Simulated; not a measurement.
# Na5SCoO2, r2SCAN: a self-consistent calculation at fixed positions

Program: an electronic-structure code (development build), plane waves with its own PAW datasets. The cell is strained, with displaced atoms. It was generated, and needn't be a real material.

## Input

Lengths are in Å, energies in eV and positions fractional. Keys for the starting density, mixing and convergence are left out.

```yaml
crystal:
  lattice:
    - [4.546743, 0.050257, 0.015339]
    - [0.050257, 4.4576, 0.035485]
    - [0.026875, 0.062173, 7.954497]
  atoms:
    - { symbol: Na, position: [0.995521, 0.014023, 0.493775] }
    - { symbol: S, position: [0.506221, 0.498915, 0.502416] }
    - { symbol: Na, position: [0.016479, 0.492743, 0.246168] }
    - { symbol: Na, position: [0.485548, 0.990349, 0.250407] }
    - { symbol: Na, position: [0.99647, 0.486794, 0.740709] }
    - { symbol: Na, position: [0.493212, 0.019173, 0.742845] }
    - { symbol: Co, position: [0.996035, 0.025616, 0.996845], spin: 3.0 }
    - { symbol: O, position: [0.988185, 0.02456, 0.217944] }
    - { symbol: O, position: [0.004155, 0.998832, 0.77567] }
kpoints:
  mp_grid: { grid: [4, 4, 3], shift: [0.0, 0.0, 0.0] }
magnetization:
  spin_polarized: true
scf:
  occupations: { method: fermi_dirac }
hamiltonian:
  pseudopotentials: { kind: paw }
  xc: r2scan
basis:
  ecutwfc: 500
```

## Result

- Free energy: -14623.6263 eV per cell, -1624.8474 eV per atom (its zero depends on the PAW datasets)
- Energy extrapolated to zero smearing: -14623.6261 eV per cell
- Valence electrons: 80
- k-points at the start of the run: 26
- Spin: collinear
- Total spin moment of the cell: about 2.0 μB

Electrons near each atom are the smooth valence density's integral over a sphere (radii in Å: Na 1.40, S 1.32, Co 1.39, O 0.95). The spheres may overlap, only waves up to 11 Å⁻¹ are summed, and the values aren't ionic charges. The spin moments are the program's own, from other spheres that don't overlap.

| Atom | Electrons | Spin moment, μB |
|---|---|---|
| Na 1 | 8.43 | 0.00 |
| S 2 | 5.29 | 0.00 |
| Na 3 | 8.46 | 0.00 |
| Na 4 | 8.40 | 0.00 |
| Na 5 | 8.45 | 0.00 |
| Na 6 | 8.42 | 0.00 |
| Co 7 | 17.31 | 1.67 |
| O 8 | 5.76 | 0.10 |
| O 9 | 5.74 | 0.10 |

Long-wave Fourier components of the smooth valence density, as its integral over the cell times exp(-iG·r), in electrons:

| h k l | d, Å | Re | Im |
|---|---|---|---|
| 0 0 1 | 7.954 | 3.61 | 0.11 |
| 1 0 0 | 4.546 | 28.9 | -0.61 |
| 0 1 0 | 4.456 | 28.5 | -5.29 |
| 0 0 2 | 3.977 | -13.8 | -1.21 |
| 1 0 1 | 3.958 | 12.0 | 0.02 |
| 1 0 -1 | 3.936 | 13.4 | 0.04 |
| 0 1 1 | 3.914 | 13.0 | -1.68 |
| 0 1 -1 | 3.862 | 11.4 | -1.68 |
| 1 1 0 | 3.218 | 4.93 | -3.57 |
| 1 -1 0 | 3.147 | 4.48 | 4.03 |
| 1 0 2 | 3.003 | 8.00 | 2.04 |
| 1 1 1 | 3.000 | 4.48 | -1.23 |
| 0 1 2 | 2.990 | 7.42 | 0.53 |
| 1 0 -2 | 2.983 | 7.81 | 1.61 |

This state isn't known to be the ground state.
